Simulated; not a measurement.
# BeSNb2Se4, r2SCAN: a self-consistent calculation at fixed positions

Program: an electronic-structure code (development build), plane waves with its own PAW datasets. The cell is a stack of two films. It was generated, and needn't be a real material.

## Input

Lengths are in Å, energies in eV and positions fractional. Keys for the starting density, mixing and convergence are left out.

```yaml
crystal:
  lattice:
    - [3.471571, -0.072999, 0.014846]
    - [-1.799004, 2.955437, 0.075668]
    - [0.068589, 0.443276, 15.528917]
  atoms:
    - { symbol: Be, position: [0.363666, 0.787821, 0.097337] }
    - { symbol: S, position: [0.02512, 0.250636, 0.078992] }
    - { symbol: Nb, position: [0.088848, 0.499004, 0.237919] }
    - { symbol: Nb, position: [0.695519, 0.833136, 0.655346] }
    - { symbol: Se, position: [0.105448, 0.475708, 0.5362] }
    - { symbol: Se, position: [0.681132, 0.846049, 0.963202] }
    - { symbol: Se, position: [0.326694, 0.073129, 0.36041] }
    - { symbol: Se, position: [0.949164, 0.40715, 0.750801] }
kpoints:
  mp_grid: { grid: [6, 6, 2], shift: [0.5, 0.5, 0.0] }
magnetization:
  spin_polarized: false
scf:
  occupations: { method: fermi_dirac }
  lower_state_search: "off"
hamiltonian:
  pseudopotentials: { kind: paw }
  xc: r2scan
basis:
  ecutwfc: 500
```

## Result

- Free energy: -32038.5856 eV per cell, -4004.8232 eV per atom (its zero depends on the PAW datasets)
- Energy extrapolated to zero smearing: -32038.4991 eV per cell
- Valence electrons: 98
- k-points at the start of the run: 36
- Spin: not polarised

Electrons near each atom are the smooth valence density's integral over a sphere (radii in Å: Be 1.31, S 1.32, Nb 1.40, Se 1.40). The spheres may overlap, only waves up to 11 Å⁻¹ are summed, and the values aren't ionic charges.

| Atom | Electrons |
|---|---|
| Be 1 | 3.37 |
| S 2 | 5.93 |
| Nb 3 | 11.18 |
| Nb 4 | 11.54 |
| Se 5 | 15.07 |
| Se 6 | 14.98 |
| Se 7 | 14.96 |
| Se 8 | 15.38 |

Long-wave Fourier components of the smooth valence density, as its integral over the cell times exp(-iG·r), in electrons:

| h k l | d, Å | Re | Im |
|---|---|---|---|
| 0 0 1 | 15.509 | -9.46 | 4.80 |
| 0 0 2 | 7.755 | -3.16 | -3.46 |
| 0 0 3 | 5.170 | 19.4 | 3.29 |
| 0 0 4 | 3.877 | 15.8 | -0.16 |
| 0 0 5 | 3.102 | 2.12 | 27.0 |
| 1 -1 0 | 3.039 | -14.4 | 21.2 |
| 1 -1 -1 | 2.994 | 24.0 | 9.50 |
| 1 -1 1 | 2.971 | -4.58 | 6.70 |
| 1 0 0 | 2.926 | 14.7 | -1.19 |
| 0 1 0 | 2.913 | -7.14 | 0.16 |
| 1 0 1 | 2.895 | -26.1 | 23.9 |
| 0 1 1 | 2.893 | 2.82 | 0.08 |
| 1 0 -1 | 2.856 | 14.2 | 10.6 |
| 1 -1 -2 | 2.849 | -4.72 | 7.91 |

This state isn't known to be the ground state.
